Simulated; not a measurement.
# SiCaO4Li2, r2SCAN: a self-consistent calculation at fixed positions

Program: an electronic-structure code (development build), plane waves with its own PAW datasets. The cell is strained, with displaced atoms. It was generated, and needn't be a real material.

## Input

Lengths are in Å, energies in eV and positions fractional. Keys for the starting density, mixing and convergence are left out.

```yaml
crystal:
  lattice:
    - [-2.589699, 2.546855, 3.248783]
    - [2.584359, -2.512155, 3.217626]
    - [2.548885, 2.47134, -3.221781]
  atoms:
    - { symbol: Si, position: [0.975049, 0.997954, 0.975287] }
    - { symbol: Ca, position: [0.468744, 0.498134, 0.014389] }
    - { symbol: O, position: [0.284408, 0.288462, 0.302449] }
    - { symbol: O, position: [0.66329, 0.988475, 0.977927] }
    - { symbol: O, position: [0.936463, 0.983619, 0.602748] }
    - { symbol: O, position: [0.051914, 0.642252, 0.994623] }
    - { symbol: Li, position: [0.804655, 0.280278, 0.525944] }
    - { symbol: Li, position: [0.230407, 0.782045, 0.576359] }
kpoints:
  mp_grid: { grid: [5, 5, 5], shift: [0.0, 0.0, 0.0] }
magnetization:
  spin_polarized: false
scf:
  occupations: { method: fermi_dirac }
  lower_state_search: "off"
hamiltonian:
  pseudopotentials: { kind: paw }
  xc: r2scan
basis:
  ecutwfc: 500
```

## Result

- Free energy: -5155.9094 eV per cell, -644.4887 eV per atom (its zero depends on the PAW datasets)
- Energy extrapolated to zero smearing: -5155.9094 eV per cell
- Valence electrons: 44
- k-points at the start of the run: 63
- Spin: not polarised

Electrons near each atom are the smooth valence density's integral over a sphere (radii in Å: Si 1.40, Ca 1.40, O 0.95, Li 1.40). The spheres may overlap, only waves up to 11 Å⁻¹ are summed, and the values aren't ionic charges.

| Atom | Electrons |
|---|---|
| Si 1 | 7.91 |
| Ca 2 | 8.54 |
| O 3 | 5.99 |
| O 4 | 5.97 |
| O 5 | 5.90 |
| O 6 | 5.78 |
| Li 7 | 4.26 |
| Li 8 | 3.81 |

Long-wave Fourier components of the smooth valence density, as the integral over the cell of the density times exp(-iG·r), in electrons:

| h k l | d, Å | Re | Im |
|---|---|---|---|
| 1 0 -1 | 4.023 | -0.96 | -3.30 |
| 0 1 0 | 4.017 | 0.86 | -0.16 |
| 1 0 0 | 3.985 | 1.92 | -1.50 |
| 0 1 -1 | 3.944 | -1.05 | -0.07 |
| 1 -1 0 | 3.617 | 7.15 | 4.50 |
| 0 0 1 | 3.559 | 8.34 | 0.02 |
| 1 1 -1 | 3.233 | -3.20 | 1.36 |
| 1 -1 -1 | 2.566 | -0.54 | 5.00 |
| 1 -1 1 | 2.509 | -2.03 | -1.67 |
| 2 0 -1 | 2.421 | 6.99 | -10.9 |
| 1 1 0 | 2.401 | 4.29 | 10.3 |
| 0 2 -1 | 2.400 | 8.08 | -10.3 |
| 1 1 -2 | 2.385 | 7.94 | 14.5 |
| 2 -1 -1 | 2.171 | -4.58 | -7.40 |

This state isn't known to be the ground state.
